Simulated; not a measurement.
# Sr2Ag2As2, PBEsol with spin-orbit coupling: a self-consistent calculation at fixed positions

Program: an electronic-structure code (development build), plane waves with its own PAW datasets. The cell is strained, with displaced atoms. It was generated, and needn't be a real material.

## Input

Lengths are in Å, energies in eV and positions fractional. Keys for the starting density, mixing and convergence are left out.

```yaml
crystal:
  lattice:
    - [4.570139, 0.019457, 0.074706]
    - [-2.268219, 3.798702, 0.042121]
    - [0.13676, 0.167996, 8.052113]
  atoms:
    - { symbol: Sr, position: [0.018921, 0.017536, 0.995664] }
    - { symbol: Sr, position: [0.992317, 0.999483, 0.484084] }
    - { symbol: Ag, position: [0.32402, 0.665503, 0.753897] }
    - { symbol: Ag, position: [0.661004, 0.33107, 0.237021] }
    - { symbol: As, position: [0.339643, 0.656266, 0.250136] }
    - { symbol: As, position: [0.670172, 0.358258, 0.76104] }
kpoints:
  mp_grid: { grid: [5, 5, 3], shift: [0.5, 0.0, 0.0] }
magnetization:
  noncollinear: true
  spin_orbit: true
scf:
  occupations: { method: fermi_dirac, width: 0.018 }
hamiltonian:
  pseudopotentials: { kind: paw_fr }
  xc: pbesol
basis:
  ecutwfc: 420
```

## Result

- Free energy: -31665.6596 eV per cell, -5277.6099 eV per atom (its zero depends on the PAW datasets)
- Energy extrapolated to zero smearing: -31665.6596 eV per cell
- Valence electrons: 88
- k-points at the start of the run: 38
- Spin: spinor wavefunctions, with every site's spin moment under 0.01 μB

Electrons near each atom are the smooth valence density's integral over a sphere (radii in Å: Sr 1.40, Ag 1.40, As 1.40). The spheres may overlap, only waves up to 11 Å⁻¹ are summed, and the values aren't ionic charges.

| Atom | Electrons |
|---|---|
| Sr 1 | 8.10 |
| Sr 2 | 8.06 |
| Ag 3 | 18.20 |
| Ag 4 | 18.22 |
| As 5 | 14.19 |
| As 6 | 14.16 |

Long-wave Fourier components of the smooth valence density, as the integral over the cell of the density times exp(-iG·r), in electrons:

| h k l | d, Å | Re | Im |
|---|---|---|---|
| 0 0 1 | 8.044 | 2.91 | -0.59 |
| 0 0 2 | 4.022 | -41.0 | 1.55 |
| 1 0 0 | 3.930 | -14.4 | -0.75 |
| 1 -1 0 | 3.904 | -12.3 | -0.46 |
| 0 1 0 | 3.806 | -16.5 | -0.16 |
| 1 0 1 | 3.603 | 4.10 | 1.78 |
| 1 -1 1 | 3.522 | -4.42 | -2.71 |
| 1 -1 -1 | 3.502 | 2.46 | -0.76 |
| 0 1 1 | 3.497 | -7.46 | -3.40 |
| 1 0 -1 | 3.464 | -6.26 | -0.88 |
| 0 1 -1 | 3.386 | 5.00 | -0.45 |
| 1 0 2 | 2.884 | 31.5 | 1.39 |
| 0 1 2 | 2.824 | 30.5 | -0.17 |
| 1 -1 2 | 2.811 | 27.1 | 1.67 |

This state isn't known to be the ground state.
